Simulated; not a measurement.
# YOs2Si2, PBE: a self-consistent calculation at fixed positions

Program: an electronic-structure code (development build), plane waves with its own PAW datasets. The cell is strained, with displaced atoms. It was generated, and needn't be a real material.

## Input

Lengths are in Å, energies in eV and positions fractional. Keys for the starting density, mixing and convergence are left out.

```yaml
crystal:
  lattice:
    - [0.139933, 4.221485, 0.145047]
    - [4.045862, 0.139933, 0.043296]
    - [2.042168, 2.010759, -4.555624]
  atoms:
    - { symbol: "Y", position: [0.999836, 0.014357, 0.013355] }
    - { symbol: Os, position: [0.753155, 0.271919, 0.501216] }
    - { symbol: Os, position: [0.269828, 0.766363, 0.486499] }
    - { symbol: Si, position: [0.368956, 0.3694, 0.26288] }
    - { symbol: Si, position: [0.603691, 0.646533, 0.750013] }
kpoints:
  mp_grid: { grid: [5, 5, 4], shift: [0.5, 0.0, 0.0] }
magnetization:
  spin_polarized: false
scf:
  occupations: { method: fermi_dirac }
  lower_state_search: "off"
hamiltonian:
  pseudopotentials: { kind: paw }
  xc: pbe
basis:
  ecutwfc: 420
```

## Result

- Free energy: -27892.0595 eV per cell, -5578.4119 eV per atom (its zero depends on the PAW datasets)
- Energy extrapolated to zero smearing: -27892.0107 eV per cell
- Valence electrons: 51
- k-points at the start of the run: 51
- Spin: not polarised

Electrons near each atom are the smooth valence density's integral over a sphere (radii in Å: Y 1.40, Os 1.40, Si 1.40). The spheres may overlap, only waves up to 11 Å⁻¹ are summed, and the values aren't ionic charges.

| Atom | Electrons |
|---|---|
| Y 1 | 8.97 |
| Os 2 | 15.29 |
| Os 3 | 15.36 |
| Si 4 | 4.49 |
| Si 5 | 4.31 |

Long-wave Fourier components of the smooth valence density, as its integral over the cell times exp(-iG·r), in electrons:

| h k l | d, Å | Re | Im |
|---|---|---|---|
| 0 0 1 | 4.641 | -17.5 | -1.63 |
| 1 0 0 | 3.936 | 2.78 | -0.16 |
| 1 0 1 | 3.735 | 4.39 | -0.65 |
| 0 1 0 | 3.728 | 3.87 | -0.43 |
| 0 1 1 | 3.679 | 5.22 | -1.01 |
| 1 1 1 | 3.015 | -10.7 | 1.94 |
| 1 -1 0 | 2.821 | -10.4 | -0.11 |
| 1 1 0 | 2.605 | 19.6 | -3.38 |
| 1 0 -1 | 2.580 | 6.79 | 0.32 |
| 0 1 -1 | 2.478 | 4.53 | 0.02 |
| 1 1 2 | 2.458 | 17.9 | -2.68 |
| 1 -1 -1 | 2.448 | 18.1 | 0.84 |
| 0 1 2 | 2.435 | 2.99 | -1.01 |
| 1 0 2 | 2.413 | 5.17 | -0.63 |

This state isn't known to be the ground state.
